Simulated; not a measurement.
# Sm2Pd4, revPBE with spin-orbit coupling: a self-consistent calculation at fixed positions

Program: an electronic-structure code (development build), plane waves with its own PAW datasets. The cell matches entry 1542016 of the Crystallography Open Database, at 0.983 times its volume per atom.

## Input

Lengths are in Å, energies in eV and positions fractional. Keys for the starting density, mixing and convergence are left out.

```yaml
crystal:
  lattice:
    - [0.0, 4.07723469, 0.0]
    - [2.03861735, -2.03861735, 4.90560945]
    - [-4.07723469, 0.0, 9.81121889]
  atoms:
    - { symbol: Sm, position: [0.0, 0.0, 0.0], spin: 5, spin_axis: [-0.38375, 0.0, 0.92344] }
    - { symbol: Sm, position: [0.5, 0.0, 0.5], spin: 5, spin_axis: [-0.38375, 0.0, 0.92344] }
    - { symbol: Pd, position: [0.125, 0.25, 0.625], spin: 1, spin_axis: [-0.38375, 0.0, 0.92344] }
    - { symbol: Pd, position: [0.625, 0.25, 0.125], spin: 1, spin_axis: [-0.38375, 0.0, 0.92344] }
    - { symbol: Pd, position: [0.375, 0.75, 0.875], spin: 1, spin_axis: [-0.38375, 0.0, 0.92344] }
    - { symbol: Pd, position: [0.875, 0.75, 0.375], spin: 1, spin_axis: [-0.38375, 0.0, 0.92344] }
kpoints:
  mp_grid: { grid: [5, 5, 3], shift: [0.0, 0.0, 0.5] }
magnetization:
  noncollinear: true
  spin_orbit: true
scf:
  occupations: { method: fermi_dirac }
hamiltonian:
  pseudopotentials: { kind: paw_fr }
  xc: revpbe
basis:
  ecutwfc: 420
```

## Result

- Free energy: -44445.3135 eV per cell, -7407.5522 eV per atom (its zero depends on the PAW datasets)
- Energy extrapolated to zero smearing: -44445.0234 eV per cell
- Valence electrons: 104
- k-points at the start of the run: 24
- Spin: spinor wavefunctions
- Total spin moment of the cell: about (-9.6, 0.0, 6.3) μB

Electrons near each atom are the smooth valence density's integral over a sphere (radii in Å: Sm 1.40, Pd 1.40). The spheres may overlap, only waves up to 11 Å⁻¹ are summed, and the values aren't ionic charges. The spin moments are the program's own, under a smooth weight round each atom that overlaps its neighbours', so an atom can show some of a neighbour's spin and they needn't add up to the total.

| Atom | Electrons | Spin moment (x, y, z), μB |
|---|---|---|
| Sm 1 | 13.65 | -4.40, 0.00, 2.90 |
| Sm 2 | 13.65 | -4.40, 0.00, 2.90 |
| Pd 3 | 17.13 | 0.04, 0.00, -0.02 |
| Pd 4 | 17.13 | 0.04, 0.00, -0.02 |
| Pd 5 | 17.13 | 0.04, 0.00, -0.02 |
| Pd 6 | 17.13 | 0.04, 0.00, -0.02 |

Long-wave Fourier components of the smooth valence density, as its integral over the cell times exp(-iG·r), in electrons:

| h k l | d, Å | Re | Im |
|---|---|---|---|
| 0 1 2 | 4.906 | -36.6 | 0.00 |
| 0 1 0 | 3.765 | 21.0 | 0.00 |
| 0 0 2 | 3.765 | 20.9 | 0.00 |
| 1 0 1 | 3.765 | 21.0 | 0.00 |
| 1 -1 -1 | 3.765 | 21.0 | 0.00 |
| 1 0 -1 | 2.883 | -28.0 | 0.00 |
| 1 -1 1 | 2.883 | -28.0 | 0.00 |
| 0 2 2 | 2.551 | 14.8 | 0.00 |
| 1 1 3 | 2.551 | 14.8 | 0.00 |
| 1 -2 -3 | 2.551 | 14.8 | 0.00 |
| 0 1 4 | 2.551 | 14.8 | 0.00 |
| 1 1 1 | 2.486 | 53.5 | 0.00 |
| 1 -2 -1 | 2.486 | 53.5 | 0.00 |
| 1 0 3 | 2.486 | 53.5 | 0.00 |

This state isn't known to be the ground state. An open f shell has many self-consistent states, and a run often ends in a higher one.
